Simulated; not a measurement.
# Cs3Bi2Be6Cl3, r2SCAN: a self-consistent calculation at fixed positions

Program: an electronic-structure code (development build), plane waves with its own PAW datasets. The cell is a known structure type with other elements put in, at an estimated volume. It was generated, and needn't be a real material.

## Input

Lengths are in Å, energies in eV and positions fractional. Keys for the starting density, mixing and convergence are left out.

```yaml
crystal:
  lattice:
    - [3.54054, 6.132394, 0.0]
    - [-3.54054, 6.132394, 0.0]
    - [0.0, 0.0, 8.608246]
  atoms:
    - { symbol: Cs, position: [0.33333, 0.33334, 0.3107] }
    - { symbol: Cs, position: [0.66667, 0.66666, 0.6893] }
    - { symbol: Bi, position: [0.33333, 0.33334, 0.83008] }
    - { symbol: Bi, position: [0.66667, 0.66666, 0.16992] }
    - { symbol: Cs, position: [0.0, 0.0, 0.0] }
    - { symbol: Be, position: [0.1647, 0.1647, 0.66812] }
    - { symbol: Be, position: [0.6706, 0.1647, 0.66812] }
    - { symbol: Be, position: [0.1647, 0.6706, 0.66812] }
    - { symbol: Be, position: [0.3294, 0.8353, 0.33188] }
    - { symbol: Be, position: [0.8353, 0.8353, 0.33188] }
    - { symbol: Be, position: [0.8353, 0.3294, 0.33188] }
    - { symbol: Cl, position: [0.5, 0.0, 0.0] }
    - { symbol: Cl, position: [0.5, 0.5, 0.0] }
    - { symbol: Cl, position: [0.0, 0.5, 0.0] }
kpoints:
  mp_grid: { grid: [3, 3, 2], shift: [0.0, 0.0, 0.0] }
magnetization:
  spin_polarized: false
scf:
  occupations: { method: cold, width: 0.132 }
  lower_state_search: "off"
hamiltonian:
  pseudopotentials: { kind: paw }
  xc: r2scan
basis:
  ecutwfc: 500
```

## Result

- Free energy: -45679.5247 eV per cell, -3262.8232 eV per atom (its zero depends on the PAW datasets)
- Energy extrapolated to zero smearing: -45679.5309 eV per cell
- Valence electrons: 90
- k-points at the start of the run: 6
- Spin: not polarised

Electrons near each atom are the smooth valence density's integral over a sphere (radii in Å: Cs 1.40, Bi 1.40, Be 1.31, Cl 1.28). The spheres may overlap, only waves up to 11 Å⁻¹ are summed, and the values aren't ionic charges.

| Atom | Electrons |
|---|---|
| Cs 1 | 6.72 |
| Cs 2 | 6.72 |
| Bi 3 | 13.13 |
| Bi 4 | 13.13 |
| Cs 5 | 6.71 |
| Be 6 | 1.30 |
| Be 7 | 1.30 |
| Be 8 | 1.30 |
| Be 9 | 1.30 |
| Be 10 | 1.30 |
| Be 11 | 1.30 |
| Cl 12 | 6.39 |
| Cl 13 | 6.39 |
| Cl 14 | 6.39 |

Long-wave Fourier components of the smooth valence density, as its integral over the cell times exp(-iG·r), in electrons:

| h k l | d, Å | Re | Im |
|---|---|---|---|
| 0 0 1 | 8.608 | 29.3 | 0.00 |
| 0 1 0 | 6.132 | -16.9 | 0.00 |
| 1 0 0 | 6.132 | -16.9 | 0.00 |
| 1 1 0 | 6.132 | -16.9 | 0.00 |
| 0 1 1 | 4.995 | 6.18 | 0.00 |
| 0 1 -1 | 4.995 | -13.9 | 0.00 |
| 1 0 1 | 4.995 | 6.18 | 0.00 |
| 1 0 -1 | 4.995 | -13.9 | 0.00 |
| 1 1 1 | 4.995 | -13.9 | 0.00 |
| 1 1 -1 | 4.995 | 6.18 | 0.00 |
| 0 0 2 | 4.304 | -1.82 | 0.00 |
| 1 -1 0 | 3.541 | 24.9 | 0.00 |
| 1 2 0 | 3.541 | 24.9 | 0.00 |
| 2 1 0 | 3.541 | 24.9 | 0.00 |

This state isn't known to be the ground state.
